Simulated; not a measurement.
# Cs2Cr2Cl6, PBE +U: a self-consistent calculation at fixed positions

Program: an electronic-structure code (development build), plane waves with its own PAW datasets. The cell is a slab in vacuum. It was generated, and needn't be a real material.

## Input

Lengths are in Å, energies in eV and positions fractional. Keys for the starting density, mixing and convergence are left out.

```yaml
crystal:
  lattice:
    - [6.242414, 0.0, 0.0]
    - [0.240968, 7.388891, 0.0]
    - [0.0, 0.0, 22.43338166]
  atoms:
    - { symbol: Cs, position: [0.28318, 0.455089, 0.41606003] }
    - { symbol: Cs, position: [0.727053, 0.93161, 0.51992448] }
    - { symbol: Cr, position: [0.992139, 0.423251, 0.60674463] }
    - { symbol: Cr, position: [0.485352, 0.432226, 0.62110037] }
    - { symbol: Cl, position: [0.750307, 0.74205, 0.37889963] }
    - { symbol: Cl, position: [0.225507, 0.965237, 0.41311383] }
    - { symbol: Cl, position: [0.721486, 0.17394, 0.3802303] }
    - { symbol: Cl, position: [0.215038, 0.648164, 0.56886969] }
    - { symbol: Cl, position: [0.731376, 0.427814, 0.5185506] }
    - { symbol: Cl, position: [0.195995, 0.167726, 0.5581915] }
kpoints:
  mp_grid: { grid: [3, 3, 1], shift: [0.0, 0.5, 0.0] }
magnetization:
  spin_polarized: false
scf:
  occupations: { method: methfessel_paxton, width: 0.0612 }
  lower_state_search: "off"
hamiltonian:
  pseudopotentials: { kind: paw }
  xc: pbe
  hubbard:
    projectors: all-electron-ortho-atomic
    sites: [{ species: Cr, l: d, u_eff: 4.08 }]
efield:
  axis: 3
  dipole_correction: true
  amplitude: -0.074
basis:
  ecutwfc: 420
```

## Result

- Free energy: -24569.4363 eV per cell, -2456.9436 eV per atom (its zero depends on the PAW datasets)
- Energy extrapolated to zero smearing: -24569.4356 eV per cell
- Valence electrons: 88
- k-points at the start of the run: 5
- Spin: not polarised

Electrons near each atom are the smooth valence density's integral over a sphere (radii in Å: Cs 1.40, Cr 1.40, Cl 1.28). The spheres may overlap, only waves up to 11 Å⁻¹ are summed, and the values aren't ionic charges.

| Atom | Electrons |
|---|---|
| Cs 1 | 6.67 |
| Cs 2 | 6.67 |
| Cr 3 | 12.80 |
| Cr 4 | 12.59 |
| Cl 5 | 5.98 |
| Cl 6 | 6.01 |
| Cl 7 | 5.98 |
| Cl 8 | 6.22 |
| Cl 9 | 6.15 |
| Cl 10 | 6.16 |

Eigenvalues of the Hubbard occupation matrices (for one spin):

- Cr 3 3d: 0.05 0.11 0.20 0.97 0.99
- Cr 4 3d: 0.03 0.07 0.19 0.99 0.99

Long-wave Fourier components of the smooth valence density, as its integral over the cell times exp(-iG·r), in electrons:

| h k l | d, Å | Re | Im |
|---|---|---|---|
| 0 0 1 | 22.433 | -72.8 | 7.76 |
| 0 0 2 | 11.217 | 35.3 | -13.1 |
| 0 0 3 | 7.478 | 5.16 | 14.5 |
| 0 1 0 | 7.389 | -20.7 | -11.3 |
| 0 1 1 | 7.018 | 22.8 | -8.06 |
| 0 1 -1 | 7.018 | 8.19 | 25.7 |
| 1 0 0 | 6.239 | 0.26 | 0.02 |
| 0 1 2 | 6.170 | -13.6 | 22.0 |
| 0 1 -2 | 6.170 | 7.84 | -27.3 |
| 1 0 1 | 6.011 | 4.15 | 1.79 |
| 1 0 -1 | 6.011 | -6.26 | -0.65 |
| 0 0 4 | 5.608 | -30.5 | -12.2 |
| 1 0 2 | 5.452 | -4.14 | -4.19 |
| 1 0 -2 | 5.452 | 9.25 | 1.77 |

A later search on this cell and these settings reached a lower state, so the state above isn't the ground state.
